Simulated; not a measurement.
# CaAl2Ge2, a composed functional: a self-consistent calculation at fixed positions

Program: an electronic-structure code (development build), plane waves with its own PAW datasets. The cell is strained, with displaced atoms. It was generated, and needn't be a real material.

## Input

Lengths are in Å, energies in eV and positions fractional. Keys for the starting density, mixing and convergence are left out.

```yaml
crystal:
  lattice:
    - [4.130496, 0.061381, 0.019458]
    - [-2.01209, 3.479264, -0.026518]
    - [0.03344, -0.033318, 7.088941]
  atoms:
    - { symbol: Ca, position: [0.960926, 0.959499, 0.986649] }
    - { symbol: Al, position: [0.34556, 0.622065, 0.580914] }
    - { symbol: Al, position: [0.67514, 0.370057, 0.414814] }
    - { symbol: Ge, position: [0.419702, 0.694538, 0.248898] }
    - { symbol: Ge, position: [0.710001, 0.390161, 0.766292] }
kpoints:
  mp_grid: { grid: [5, 5, 3], shift: [0.5, 0.0, 0.0] }
magnetization:
  spin_polarized: false
scf:
  occupations: { method: fermi_dirac }
  lower_state_search: "off"
hamiltonian:
  pseudopotentials: { kind: paw }
  xc:
    exchange: { pbe: { weight: 1.0, kappa: 1.256, mu: 0.115 } }
    correlation: pbe
basis:
  ecutwfc: 420
```

## Result

- Free energy: -11321.3192 eV per cell, -2264.2638 eV per atom (its zero depends on the PAW datasets)
- Energy extrapolated to zero smearing: -11321.3053 eV per cell
- Valence electrons: 44
- k-points at the start of the run: 38
- Spin: not polarised

Electrons near each atom are the smooth valence density's integral over a sphere (radii in Å: Ca 1.40, Al 1.40, Ge 1.40). The spheres may overlap, only waves up to 11 Å⁻¹ are summed, and the values aren't ionic charges.

| Atom | Electrons |
|---|---|
| Ca 1 | 8.64 |
| Al 2 | 2.29 |
| Al 3 | 2.29 |
| Ge 4 | 13.19 |
| Ge 5 | 13.16 |

Long-wave Fourier components of the smooth valence density, as its integral over the cell times exp(-iG·r), in electrons:

| h k l | d, Å | Re | Im |
|---|---|---|---|
| 0 0 1 | 7.088 | 6.22 | 0.61 |
| 1 0 0 | 3.606 | -6.74 | 6.88 |
| 0 0 2 | 3.544 | -13.9 | 3.13 |
| 1 -1 0 | 3.513 | -0.16 | 0.86 |
| 0 1 0 | 3.509 | -6.84 | 4.81 |
| 1 0 1 | 3.219 | -8.20 | 9.21 |
| 1 0 -1 | 3.210 | 20.2 | -4.43 |
| 1 -1 1 | 3.164 | 24.0 | -3.08 |
| 0 1 -1 | 3.157 | -9.62 | 4.67 |
| 0 1 1 | 3.132 | 20.6 | -2.88 |
| 1 -1 -1 | 3.131 | -12.8 | 1.20 |
| 1 0 2 | 2.532 | 12.1 | -2.48 |
| 1 0 -2 | 2.523 | 16.2 | -3.34 |
| 1 -1 2 | 2.511 | 11.5 | -0.84 |

This state isn't known to be the ground state.
